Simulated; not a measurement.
# SeMo2B2, r2SCAN: a self-consistent calculation at fixed positions

Program: an electronic-structure code (development build), plane waves with its own PAW datasets. The cell is a known structure type with other elements put in, then strained and with its atoms displaced. It was generated, and needn't be a real material.

## Input

Lengths are in Å, energies in eV and positions fractional. Keys for the starting density, mixing and convergence are left out.

```yaml
crystal:
  lattice:
    - [-0.006849, 0.018934, 3.409332]
    - [3.775403, -2.419242, 1.683507]
    - [3.786632, 2.426048, -1.698734]
  atoms:
    - { symbol: Se, position: [0.985235, 0.011063, 0.998777] }
    - { symbol: Mo, position: [0.50376, 0.7082, 0.683026] }
    - { symbol: Mo, position: [0.5148, 0.302953, 0.308469] }
    - { symbol: B, position: [0.84683, 0.64192, 0.337562] }
    - { symbol: B, position: [0.173655, 0.278523, 0.708095] }
kpoints:
  mp_grid: { grid: [6, 5, 5], shift: [0.5, 0.5, 0.5] }
magnetization:
  spin_polarized: false
scf:
  occupations: { method: fermi_dirac }
  lower_state_search: "off"
hamiltonian:
  pseudopotentials: { kind: paw }
  xc: r2scan
basis:
  ecutwfc: 500
```

## Result

- Free energy: -15722.9864 eV per cell, -3144.5973 eV per atom (its zero depends on the PAW datasets)
- Energy extrapolated to zero smearing: -15722.9216 eV per cell
- Valence electrons: 50
- k-points at the start of the run: 75
- Spin: not polarised

Electrons near each atom are the smooth valence density's integral over a sphere (radii in Å: Se 1.40, Mo 1.40, B 1.15). The spheres may overlap, only waves up to 11 Å⁻¹ are summed, and the values aren't ionic charges.

| Atom | Electrons |
|---|---|
| Se 1 | 15.41 |
| Mo 2 | 12.61 |
| Mo 3 | 12.69 |
| B 4 | 2.98 |
| B 5 | 3.04 |

Long-wave Fourier components of the smooth valence density, as its integral over the cell times exp(-iG·r), in electrons:

| h k l | d, Å | Re | Im |
|---|---|---|---|
| 0 0 1 | 4.094 | 3.41 | 0.09 |
| 0 1 0 | 4.087 | 5.17 | -1.06 |
| 0 1 1 | 3.781 | 1.33 | -0.22 |
| 1 0 -1 | 3.113 | 13.8 | 0.19 |
| 1 1 0 | 3.103 | 13.4 | -0.79 |
| 1 0 0 | 2.806 | -2.66 | 1.74 |
| 1 1 -1 | 2.777 | -3.05 | 2.12 |
| 0 1 -1 | 2.432 | 20.0 | -1.94 |
| 1 -1 -1 | 2.256 | 17.8 | 0.77 |
| 1 1 1 | 2.251 | 17.3 | -0.23 |
| 1 0 -2 | 2.243 | 16.6 | -0.07 |
| 0 1 2 | 2.240 | 17.4 | -0.29 |
| 0 2 1 | 2.236 | 16.8 | -1.76 |
| 1 2 0 | 2.234 | 17.4 | -1.29 |

This state isn't known to be the ground state.
